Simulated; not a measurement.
# F10Ag2B2, PBE: a self-consistent calculation at fixed positions

Program: an electronic-structure code (development build), plane waves with its own PAW datasets. The cell is strained, with displaced atoms. It was generated, and needn't be a real material.

## Input

Lengths are in Å, energies in eV and positions fractional. Keys for the starting density, mixing and convergence are left out.

```yaml
crystal:
  lattice:
    - [6.616548, 0.174777, 0.08732]
    - [0.174777, 6.833504, -0.115159]
    - [0.052287, -0.068956, 3.936538]
  atoms:
    - { symbol: F, position: [0.319323, 0.598875, 0.207963] }
    - { symbol: F, position: [0.899945, 0.329008, 0.184695] }
    - { symbol: F, position: [0.199695, 0.88866, 0.150828] }
    - { symbol: F, position: [0.588758, 0.187845, 0.191757] }
    - { symbol: F, position: [0.693064, 0.412613, 0.807642] }
    - { symbol: F, position: [0.102677, 0.67349, 0.79104] }
    - { symbol: F, position: [0.81739, 0.089474, 0.804649] }
    - { symbol: F, position: [0.409843, 0.812139, 0.783265] }
    - { symbol: F, position: [0.246706, 0.264157, 0.703809] }
    - { symbol: F, position: [0.755459, 0.751872, 0.315758] }
    - { symbol: Ag, position: [0.251694, 0.250434, 0.204583] }
    - { symbol: Ag, position: [0.763276, 0.752842, 0.821643] }
    - { symbol: B, position: [0.262184, 0.749279, 0.01309] }
    - { symbol: B, position: [0.759222, 0.245575, 0.002384] }
kpoints:
  mp_grid: { grid: [3, 3, 5], shift: [0.0, 0.0, 0.5] }
magnetization:
  spin_polarized: false
scf:
  occupations: { method: fermi_dirac }
  lower_state_search: "off"
hamiltonian:
  pseudopotentials: { kind: paw }
  xc: pbe
basis:
  ecutwfc: 420
```

## Result

- Free energy: -23575.8852 eV per cell, -1683.9918 eV per atom (its zero depends on the PAW datasets)
- Energy extrapolated to zero smearing: -23575.8420 eV per cell
- Valence electrons: 114
- k-points at the start of the run: 23
- Spin: not polarised

Electrons near each atom are the smooth valence density's integral over a sphere (radii in Å: F 0.96, Ag 1.40, B 1.15). The spheres may overlap, only waves up to 11 Å⁻¹ are summed, and the values aren't ionic charges.

| Atom | Electrons |
|---|---|
| F 1 | 6.87 |
| F 2 | 6.88 |
| F 3 | 7.08 |
| F 4 | 6.83 |
| F 5 | 6.81 |
| F 6 | 6.78 |
| F 7 | 6.88 |
| F 8 | 6.83 |
| F 9 | 6.72 |
| F 10 | 6.71 |
| Ag 11 | 17.99 |
| Ag 12 | 18.00 |
| B 13 | 7.78 |
| B 14 | 6.51 |

Long-wave Fourier components of the smooth valence density, as its integral over the cell times exp(-iG·r), in electrons:

| h k l | d, Å | Re | Im |
|---|---|---|---|
| 0 1 0 | 6.823 | -1.86 | 1.25 |
| 1 0 0 | 6.608 | 0.61 | -0.28 |
| 1 1 0 | 4.877 | -14.9 | 1.70 |
| 1 -1 0 | 4.627 | 12.5 | 0.06 |
| 0 0 1 | 3.934 | 26.1 | 0.51 |
| 0 1 -1 | 3.461 | 23.3 | 0.19 |
| 1 0 1 | 3.422 | -20.6 | 3.76 |
| 0 2 0 | 3.412 | -47.9 | 1.90 |
| 0 1 1 | 3.357 | -20.9 | 1.50 |
| 1 0 -1 | 3.340 | 22.4 | -0.92 |
| 2 0 0 | 3.304 | -48.4 | 4.45 |
| 1 2 0 | 3.099 | -0.37 | 2.53 |
| 1 1 -1 | 3.069 | 5.51 | -1.57 |
| 1 -1 1 | 3.063 | -5.47 | -2.14 |

This state isn't known to be the ground state.
